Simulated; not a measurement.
# WGe, LDA with spin-orbit coupling: a self-consistent calculation at fixed positions

Program: an electronic-structure code (development build), plane waves with its own PAW datasets. The cell is a known structure type with other elements put in, then strained and with its atoms displaced. It was generated, and needn't be a real material.

## Input

Lengths are in Å, energies in eV and positions fractional. Keys for the starting density, mixing and convergence are left out.

```yaml
crystal:
  lattice:
    - [0.006208, 2.698882, 2.704613]
    - [2.706951, 0.004451, 2.70637]
    - [2.704321, 2.698009, 0.007081]
  atoms:
    - { symbol: W, position: [0.952302, 0.961848, 0.110231] }
    - { symbol: Ge, position: [0.520974, 0.48544, 0.526016] }
kpoints:
  mp_grid: { grid: [6, 6, 6], shift: [0.0, 0.0, 0.0] }
magnetization:
  noncollinear: true
  spin_orbit: true
scf:
  occupations: { method: cold, width: 0.0335 }
hamiltonian:
  pseudopotentials: { kind: paw_fr }
  xc: lda
basis:
  ecutwfc: 420
```

## Result

- Free energy: -14366.8607 eV per cell, -7183.4303 eV per atom (its zero depends on the PAW datasets)
- Energy extrapolated to zero smearing: -14366.8607 eV per cell
- Valence electrons: 28
- k-points at the start of the run: 112
- Spin: spinor wavefunctions, with every site's spin moment under 0.01 μB

Electrons near each atom are the smooth valence density's integral over a sphere (radii in Å: W 1.40, Ge 1.40). The spheres may overlap, only waves up to 11 Å⁻¹ are summed, and the values aren't ionic charges.

| Atom | Electrons |
|---|---|
| W 1 | 12.21 |
| Ge 2 | 13.29 |

Long-wave Fourier components of the smooth valence density, as its integral over the cell times exp(-iG·r), in electrons:

| h k l | d, Å | Re | Im |
|---|---|---|---|
| 1 1 1 | 3.125 | -2.19 | 0.85 |
| 0 1 0 | 3.118 | -2.49 | 0.92 |
| 1 0 0 | 3.115 | -2.56 | 3.61 |
| 0 0 1 | 3.114 | -3.96 | -3.32 |
| 0 1 1 | 2.703 | 14.8 | -3.45 |
| 1 1 0 | 2.702 | 14.5 | 2.91 |
| 1 0 1 | 2.696 | 14.5 | -5.07 |
| 1 2 1 | 1.914 | 10.5 | -0.48 |
| 2 1 1 | 1.910 | 10.1 | -1.80 |
| 1 1 2 | 1.910 | 8.93 | -5.19 |
| 1 0 -1 | 1.908 | 8.96 | 3.18 |
| 1 -1 0 | 1.907 | 10.4 | -1.35 |
| 0 1 -1 | 1.907 | 8.90 | 4.61 |
| 1 2 2 | 1.632 | -3.82 | 0.32 |

This state isn't known to be the ground state.
